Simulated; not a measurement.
# Li4Br4, PBE: a self-consistent calculation at fixed positions

Program: an electronic-structure code (development build), plane waves with its own PAW datasets. The cell is disordered. It was generated, and needn't be a real material.

## Input

Lengths are in Å, energies in eV and positions fractional. Keys for the starting density, mixing and convergence are left out.

```yaml
crystal:
  lattice:
    - [4.937055, 0.931986, -0.175573]
    - [1.280294, 6.755406, 0.305101]
    - [-1.925057, -0.035884, 5.50123]
  atoms:
    - { symbol: Li, position: [0.293557, 0.017138, 0.945652] }
    - { symbol: Li, position: [0.93229, 0.848794, 0.095528] }
    - { symbol: Li, position: [0.493011, 0.598697, 0.478531] }
    - { symbol: Li, position: [0.234308, 0.439838, 0.997795] }
    - { symbol: Br, position: [0.784228, 0.163959, 0.38916] }
    - { symbol: Br, position: [0.000399, 0.77747, 0.639042] }
    - { symbol: Br, position: [0.670326, 0.245083, 0.810907] }
    - { symbol: Br, position: [0.005775, 0.45857, 0.355141] }
kpoints:
  mp_grid: { grid: [4, 3, 4], shift: [0.5, 0.0, 0.5] }
magnetization:
  spin_polarized: false
scf:
  occupations: { method: fermi_dirac }
  lower_state_search: "off"
hamiltonian:
  pseudopotentials: { kind: paw }
  xc: pbe
basis:
  ecutwfc: 420
```

## Result

- Free energy: -11955.4760 eV per cell, -1494.4345 eV per atom (its zero depends on the PAW datasets)
- Energy extrapolated to zero smearing: -11955.4560 eV per cell
- Valence electrons: 40
- k-points at the start of the run: 24
- Spin: not polarised

Electrons near each atom are the smooth valence density's integral over a sphere (radii in Å: Li 1.40, Br 1.40). The spheres may overlap, only waves up to 11 Å⁻¹ are summed, and the values aren't ionic charges.

| Atom | Electrons |
|---|---|
| Li 1 | 2.35 |
| Li 2 | 2.49 |
| Li 3 | 2.46 |
| Li 4 | 2.51 |
| Br 5 | 6.20 |
| Br 6 | 6.17 |
| Br 7 | 6.15 |
| Br 8 | 6.16 |

Long-wave Fourier components of the smooth valence density, as its integral over the cell times exp(-iG·r), in electrons:

| h k l | d, Å | Re | Im |
|---|---|---|---|
| 0 1 0 | 6.366 | -1.95 | -4.42 |
| 0 0 1 | 5.402 | -4.69 | 0.54 |
| 1 1 0 | 4.460 | 5.41 | 8.69 |
| 0 1 1 | 4.387 | 1.58 | 1.31 |
| 1 0 0 | 4.343 | 7.59 | 5.08 |
| 1 0 -1 | 4.251 | -4.12 | -1.17 |
| 1 1 -1 | 4.097 | 1.08 | -3.76 |
| 0 1 -1 | 3.894 | 4.33 | -4.31 |
| 1 2 0 | 3.213 | 2.64 | -2.02 |
| 0 2 0 | 3.183 | -1.62 | 0.34 |
| 1 -1 -1 | 3.155 | -3.77 | -3.02 |
| 1 -1 0 | 3.084 | -4.03 | -1.32 |
| 1 1 1 | 3.022 | -4.36 | 3.58 |
| 1 2 -1 | 2.973 | -3.47 | -0.55 |

This state isn't known to be the ground state.
